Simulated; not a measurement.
# Cd2H2, a composed functional: a self-consistent calculation at fixed positions

Program: an electronic-structure code (development build), plane waves with its own PAW datasets. The cell is a known structure type with other elements put in, at an estimated volume. It was generated, and needn't be a real material.

## Input

Lengths are in Å, energies in eV and positions fractional. Keys for the starting density, mixing and convergence are left out.

```yaml
crystal:
  lattice:
    - [1.813114, 3.14039, 0.0]
    - [-1.813103, 3.14039, 0.0]
    - [0.0, 0.0, 5.80955]
  atoms:
    - { symbol: Cd, position: [0.33333, 0.33334, 0.5] }
    - { symbol: Cd, position: [0.66667, 0.66666, 0.0] }
    - { symbol: H, position: [0.66667, 0.66666, 0.37901] }
    - { symbol: H, position: [0.33333, 0.33334, 0.87901] }
kpoints:
  mp_grid: { grid: [4, 4, 2], shift: [0, 0, 0] }
magnetization:
  spin_polarized: false
scf:
  occupations: { method: fermi_dirac }
hamiltonian:
  pseudopotentials: { kind: paw }
  xc: { exchange: pbesol, correlation: pbesol, exx: { coeff: 0.154 } }
basis:
  ecutwfc: 420
```

## Result

The hybrid ran on the mesh above. Its free energy and density were then corrected to a 6×6×3 mesh, by adding the change that a PBEsol run showed between the two meshes.

- Free energy: -16425.3940 eV per cell, -4106.3485 eV per atom (its zero depends on the PAW datasets)
- Valence electrons: 42
- k-points at the start of the run: 8
- Spin: not polarised

Electrons near each atom are the smooth valence density's integral over a sphere (radii in Å: Cd 1.40, H 0.66). The spheres may overlap, only waves up to 11 Å⁻¹ are summed, and the values aren't ionic charges.

| Atom | Electrons |
|---|---|
| Cd 1 | 18.64 |
| Cd 2 | 18.64 |
| H 3 | 0.54 |
| H 4 | 0.54 |

Long-wave Fourier components of the smooth valence density, as its integral over the cell times exp(-iG·r), in electrons:

| h k l | d, Å | Re | Im |
|---|---|---|---|
| 0 1 0 | 3.140 | -14.5 | 0.00 |
| 1 0 0 | 3.140 | -14.5 | 0.00 |
| 1 1 0 | 3.140 | -14.5 | 0.00 |
| 0 0 2 | 2.905 | 26.3 | 1.30 |
| 0 1 1 | 2.763 | 0.72 | 21.2 |
| 0 1 -1 | 2.763 | -0.72 | 21.2 |
| 1 0 1 | 2.763 | 0.72 | 21.2 |
| 1 0 -1 | 2.763 | -0.72 | 21.2 |
| 1 1 1 | 2.763 | -0.72 | -21.2 |
| 1 1 -1 | 2.763 | 0.72 | -21.2 |
| 0 1 2 | 2.132 | -10.0 | -0.42 |
| 0 1 -2 | 2.132 | -10.0 | 0.42 |
| 1 0 2 | 2.132 | -10.0 | -0.42 |
| 1 0 -2 | 2.132 | -10.0 | 0.42 |

This state isn't known to be the ground state.
